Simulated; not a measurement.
# O6La2V2, PBE: a self-consistent calculation at fixed positions

Program: an electronic-structure code (development build), plane waves with its own PAW datasets. The cell is a slab in vacuum. It was generated, and needn't be a real material.

## Input

Lengths are in Å, energies in eV and positions fractional. Keys for the starting density, mixing and convergence are left out.

```yaml
crystal:
  lattice:
    - [3.924516, 0.0, 0.0]
    - [-0.07769, -5.507775, 0.0]
    - [0.0, 0.0, 18.453755]
  atoms:
    - { symbol: O, position: [0.50366, 0.148774, 0.044267] }
    - { symbol: O, position: [0.484375, 0.647912, 0.186805] }
    - { symbol: O, position: [0.996007, 0.879821, 0.112555] }
    - { symbol: O, position: [0.988584, 0.384626, 0.267106] }
    - { symbol: O, position: [0.521235, 0.640985, 0.042166] }
    - { symbol: O, position: [0.473019, 0.13358, 0.185085] }
    - { symbol: La, position: [0.982741, 0.412391, 0.114077] }
    - { symbol: La, position: [0.024169, 0.874623, 0.262076] }
    - { symbol: V, position: [0.474436, 0.8954, 0.109826] }
    - { symbol: V, position: [0.503065, 0.40456, 0.260453] }
kpoints:
  mp_grid: { grid: [5, 3, 1], shift: [0.0, 0.5, 0.0] }
magnetization:
  spin_polarized: false
scf:
  occupations: { method: fermi_dirac }
  lower_state_search: "off"
hamiltonian:
  pseudopotentials: { kind: paw }
  xc: pbe
basis:
  ecutwfc: 420
```

## Result

- Free energy: -21737.1644 eV per cell, -2173.7164 eV per atom (its zero depends on the PAW datasets)
- Energy extrapolated to zero smearing: -21737.0155 eV per cell
- Valence electrons: 84
- k-points at the start of the run: 8
- Spin: not polarised

Electrons near each atom are the smooth valence density's integral over a sphere (radii in Å: O 0.95, La 1.40, V 1.40). The spheres may overlap, only waves up to 11 Å⁻¹ are summed, and the values aren't ionic charges.

| Atom | Electrons |
|---|---|
| O 1 | 5.53 |
| O 2 | 5.73 |
| O 3 | 5.69 |
| O 4 | 5.66 |
| O 5 | 5.53 |
| O 6 | 5.69 |
| La 7 | 8.10 |
| La 8 | 8.16 |
| V 9 | 13.55 |
| V 10 | 12.72 |

Long-wave Fourier components of the smooth valence density, as its integral over the cell times exp(-iG·r), in electrons:

| h k l | d, Å | Re | Im |
|---|---|---|---|
| 0 0 1 | 18.454 | 36.4 | -62.3 |
| 0 0 2 | 9.227 | -20.8 | -37.4 |
| 0 0 3 | 6.151 | -9.74 | -1.11 |
| 0 1 0 | 5.508 | -1.52 | 2.28 |
| 0 1 1 | 5.278 | 5.44 | 9.05 |
| 0 1 -1 | 5.278 | 5.67 | 1.72 |
| 0 1 2 | 4.729 | 15.8 | -2.33 |
| 0 1 -2 | 4.729 | 1.64 | 13.2 |
| 0 0 4 | 4.613 | 4.96 | -13.0 |
| 0 1 3 | 4.103 | 4.34 | -17.4 |
| 0 1 -3 | 4.103 | -15.1 | 8.80 |
| 1 0 0 | 3.924 | -18.1 | -1.68 |
| 1 0 1 | 3.838 | -15.0 | 9.73 |
| 1 0 -1 | 3.838 | -11.3 | -10.5 |

This state isn't known to be the ground state.
